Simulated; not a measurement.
# BiCl4Cu2S2, PBE +U: a self-consistent calculation at fixed positions

Program: an electronic-structure code (development build), plane waves with its own PAW datasets. The cell is a crystal's, with a point defect. It was generated, and needn't be a real material.

## Input

Lengths are in Å, energies in eV and positions fractional. Keys for the starting density, mixing and convergence are left out.

```yaml
crystal:
  lattice:
    - [3.983843, -0.003599, -0.000955]
    - [1.997718, -6.35813, 0.023908]
    - [0.002069, 0.032793, -8.553417]
  atoms:
    - { symbol: Bi, position: [0.687325, 0.596504, 0.249254] }
    - { symbol: Cl, position: [0.349832, 0.296839, 0.438966] }
    - { symbol: Cl, position: [0.638505, 0.705825, 0.938718] }
    - { symbol: Cl, position: [0.650142, 0.69447, 0.564614] }
    - { symbol: Cl, position: [0.351173, 0.295494, 0.063403] }
    - { symbol: Cu, position: [0.012041, 0.994252, 0.492197], spin: 1.0 }
    - { symbol: Cu, position: [0.017886, 0.012122, 0.994478], spin: 1.0 }
    - { symbol: S, position: [0.937008, 0.122038, 0.746612] }
    - { symbol: S, position: [0.038387, 0.890746, 0.261822] }
kpoints:
  mp_grid: { grid: [5, 3, 2], shift: [0.5, 0.5, 0.5] }
magnetization:
  spin_polarized: true
scf:
  occupations: { method: fermi_dirac }
  lower_state_search: "off"
hamiltonian:
  pseudopotentials: { kind: paw }
  xc: pbe
  hubbard: { projectors: atomic, sites: [{ species: Cu, l: d, u_eff: 6.31 }] }
total_charge: 1
basis:
  ecutwfc: 420
```

## Result

- Free energy: -31773.9494 eV per cell, -3530.4388 eV per atom (its zero depends on the PAW datasets)
- Energy extrapolated to zero smearing: -31773.8636 eV per cell
- Valence electrons: 92
- k-points at the start of the run: 15
- Spin: collinear
- Total spin moment of the cell: about 2.1 μB

Electrons near each atom are the smooth valence density's integral over a sphere (radii in Å: Bi 1.40, Cl 1.28, Cu 1.40, S 1.32). The spheres may overlap, only waves up to 11 Å⁻¹ are summed, and the values aren't ionic charges. The spin moments are the program's own, from other spheres that don't overlap.

| Atom | Electrons | Spin moment, μB |
|---|---|---|
| Bi 1 | 12.49 | 0.00 |
| Cl 2 | 6.01 | 0.11 |
| Cl 3 | 6.03 | 0.09 |
| Cl 4 | 6.02 | 0.08 |
| Cl 5 | 6.03 | 0.10 |
| Cu 6 | 18.46 | 0.08 |
| Cu 7 | 18.22 | 0.13 |
| S 8 | 4.87 | 0.85 |
| S 9 | 5.36 | -0.01 |

Long-wave Fourier components of the smooth valence density, as its integral over the cell times exp(-iG·r), in electrons:

| h k l | d, Å | Re | Im |
|---|---|---|---|
| 0 0 1 | 8.553 | -0.42 | -13.7 |
| 0 1 0 | 6.356 | 25.1 | 6.06 |
| 0 1 -1 | 5.121 | -4.38 | -10.5 |
| 0 1 1 | 5.083 | 4.32 | 6.74 |
| 0 0 2 | 4.277 | 28.6 | 2.85 |
| 1 1 0 | 3.804 | 25.2 | -12.9 |
| 1 0 0 | 3.800 | 23.5 | 6.05 |
| 0 1 -2 | 3.561 | 30.3 | -8.97 |
| 0 1 2 | 3.536 | 29.5 | -2.55 |
| 1 1 -1 | 3.478 | 0.51 | -4.29 |
| 1 0 1 | 3.476 | 0.67 | 2.31 |
| 1 1 1 | 3.473 | -1.60 | -0.61 |
| 1 0 -1 | 3.469 | -1.89 | -3.50 |
| 0 2 0 | 3.178 | 20.8 | -9.07 |

This state isn't known to be the ground state.
